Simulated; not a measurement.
# BaIrO3, a composed functional: a self-consistent calculation at fixed positions

Program: an electronic-structure code (development build), plane waves with its own PAW datasets. The cell matches entry 2002425 of the Crystallography Open Database, at 0.950 times its volume per atom.

## Input

Lengths are in Å, energies in eV and positions fractional. Keys for the starting density, mixing and convergence are left out.

```yaml
crystal:
  lattice:
    - [4.031432, 0.0, 0.0]
    - [0.0, 4.031432, 0.0]
    - [0.0, 0.0, 4.031432]
  atoms:
    - { symbol: Ba, position: [0.5, 0.5, 0.5] }
    - { symbol: Ir, position: [0.0, 0.0, 0.0] }
    - { symbol: O, position: [0.0, 0.5, 0.0] }
    - { symbol: O, position: [0.5, 0.0, 0.0] }
    - { symbol: O, position: [0.0, 0.0, 0.5] }
kpoints:
  mp_grid: { grid: [3, 3, 3], shift: [0, 0, 0] }
magnetization:
  spin_polarized: false
scf:
  occupations: { method: fermi_dirac }
hamiltonian:
  pseudopotentials: { kind: paw }
  xc:
    exchange: pbe
    correlation: pbe
    exx: { coeff: 0.459, omega: 0.139 }
basis:
  ecutwfc: 420
```

## Result

The hybrid ran on the mesh above. Its free energy and density were then corrected to a 5×5×5 mesh, by adding the change that a PBE run showed between the two meshes.

- Free energy: -19597.5870 eV per cell, -3919.5174 eV per atom (its zero depends on the PAW datasets)
- Valence electrons: 45
- k-points at the start of the run: 4
- Spin: not polarised

Electrons near each atom are the smooth valence density's integral over a sphere (radii in Å: Ba 1.40, Ir 1.40, O 0.95). The spheres may overlap, only waves up to 11 Å⁻¹ are summed, and the values aren't ionic charges.

| Atom | Electrons |
|---|---|
| Ba 1 | 7.39 |
| Ir 2 | 16.25 |
| O 3 | 5.78 |
| O 4 | 5.78 |
| O 5 | 5.78 |

Long-wave Fourier components of the smooth valence density, as the integral over the cell of the density times exp(-iG·r), in electrons:

| h k l | d, Å | Re | Im |
|---|---|---|---|
| 0 0 1 | 4.031 | 12.0 | 0.00 |
| 0 1 0 | 4.031 | 12.0 | 0.00 |
| 1 0 0 | 4.031 | 12.0 | 0.00 |
| 0 1 1 | 2.851 | 7.91 | 0.00 |
| 0 1 -1 | 2.851 | 7.91 | 0.00 |
| 1 0 1 | 2.851 | 7.91 | 0.00 |
| 1 0 -1 | 2.851 | 7.91 | 0.00 |
| 1 1 0 | 2.851 | 7.91 | 0.00 |
| 1 -1 0 | 2.851 | 7.91 | 0.00 |
| 1 1 1 | 2.328 | -5.53 | 0.00 |
| 1 1 -1 | 2.328 | -5.53 | 0.00 |
| 1 -1 1 | 2.328 | -5.53 | 0.00 |
| 1 -1 -1 | 2.328 | -5.53 | 0.00 |
| 0 0 2 | 2.016 | 15.8 | 0.00 |

This state isn't known to be the ground state.
